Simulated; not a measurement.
# Te11SeCr4Cs4, r2SCAN: a self-consistent calculation at fixed positions

Program: an electronic-structure code (development build), plane waves with its own PAW datasets. The cell is a crystal's, with a point defect. It was generated, and needn't be a real material.

## Input

Lengths are in Å, energies in eV and positions fractional. Keys for the starting density, mixing and convergence are left out.

```yaml
crystal:
  lattice:
    - [3.766116, 6.6114, -0.004619]
    - [-3.700866, 6.569154, 6.488248]
    - [3.727234, -6.593525, 6.528241]
  atoms:
    - { symbol: Te, position: [0.165878, 0.985602, 0.311184] }
    - { symbol: Te, position: [0.152433, 0.469662, 0.794531] }
    - { symbol: Te, position: [0.310384, 0.299539, 0.457693] }
    - { symbol: Se, position: [0.337301, 0.816976, 0.958827] }
    - { symbol: Te, position: [0.157425, 0.218441, 0.047053] }
    - { symbol: Te, position: [0.180827, 0.700154, 0.578355] }
    - { symbol: Te, position: [0.825517, 0.545091, 0.201196] }
    - { symbol: Te, position: [0.827797, 0.032841, 0.73274] }
    - { symbol: Te, position: [0.680317, 0.211087, 0.044294] }
    - { symbol: Te, position: [0.669072, 0.729185, 0.588826] }
    - { symbol: Te, position: [0.829949, 0.307928, 0.475695] }
    - { symbol: Te, position: [0.872168, 0.810684, 0.979426] }
    - { symbol: Cr, position: [0.020216, 0.48745, 0.506644] }
    - { symbol: Cr, position: [0.968086, 0.012844, 0.988713] }
    - { symbol: Cr, position: [0.988897, 0.249332, 0.263713] }
    - { symbol: Cr, position: [0.984238, 0.764853, 0.738747] }
    - { symbol: Cs, position: [0.322741, 0.522279, 0.198985] }
    - { symbol: Cs, position: [0.31898, 0.0492, 0.700549] }
    - { symbol: Cs, position: [0.650229, 0.940719, 0.313831] }
    - { symbol: Cs, position: [0.644973, 0.453797, 0.803125] }
kpoints:
  mp_grid: { grid: [3, 2, 2], shift: [0.0, 0.5, 0.0] }
magnetization:
  spin_polarized: false
scf:
  occupations: { method: gaussian, width: 0.1069 }
  lower_state_search: "off"
hamiltonian:
  pseudopotentials: { kind: paw }
  xc: r2scan
basis:
  ecutwfc: 500
```

## Result

- Free energy: -118700.0404 eV per cell, -5935.0020 eV per atom (its zero depends on the PAW datasets)
- Energy extrapolated to zero smearing: -118699.9822 eV per cell
- Valence electrons: 284
- k-points at the start of the run: 6
- Spin: not polarised

Electrons near each atom are the smooth valence density's integral over a sphere (radii in Å: Te 1.40, Se 1.40, Cr 1.40, Cs 1.40). The spheres may overlap, only waves up to 11 Å⁻¹ are summed, and the values aren't ionic charges.

| Atom | Electrons |
|---|---|
| Te 1 | 14.14 |
| Te 2 | 14.11 |
| Te 3 | 14.20 |
| Se 4 | 14.82 |
| Te 5 | 14.06 |
| Te 6 | 14.18 |
| Te 7 | 14.07 |
| Te 8 | 14.29 |
| Te 9 | 14.17 |
| Te 10 | 14.16 |
| Te 11 | 14.12 |
| Te 12 | 14.19 |
| Cr 13 | 13.32 |
| Cr 14 | 13.62 |
| Cr 15 | 13.39 |
| Cr 16 | 13.58 |
| Cs 17 | 6.70 |
| Cs 18 | 6.71 |
| Cs 19 | 6.70 |
| Cs 20 | 6.71 |

Long-wave Fourier components of the smooth valence density, as its integral over the cell times exp(-iG·r), in electrons:

| h k l | d, Å | Re | Im |
|---|---|---|---|
| 0 0 1 | 9.212 | 2.20 | 8.98 |
| 0 1 0 | 9.162 | 3.14 | -3.70 |
| 1 1 -1 | 6.596 | 74.1 | 0.70 |
| 1 0 -1 | 6.572 | 2.63 | 6.38 |
| 1 1 0 | 6.565 | -2.09 | 0.41 |
| 1 0 0 | 6.529 | 68.7 | 0.27 |
| 0 1 1 | 6.508 | -6.69 | 3.35 |
| 0 1 -1 | 6.485 | 72.7 | -0.05 |
| 1 1 -2 | 4.646 | -0.49 | -7.34 |
| 1 0 -2 | 4.641 | -23.2 | -5.82 |
| 1 2 -1 | 4.631 | 13.8 | 0.97 |
| 1 2 0 | 4.624 | 17.3 | -4.10 |
| 1 1 1 | 4.613 | -19.4 | 7.85 |
| 0 0 2 | 4.606 | 21.2 | -7.88 |

This state isn't known to be the ground state.
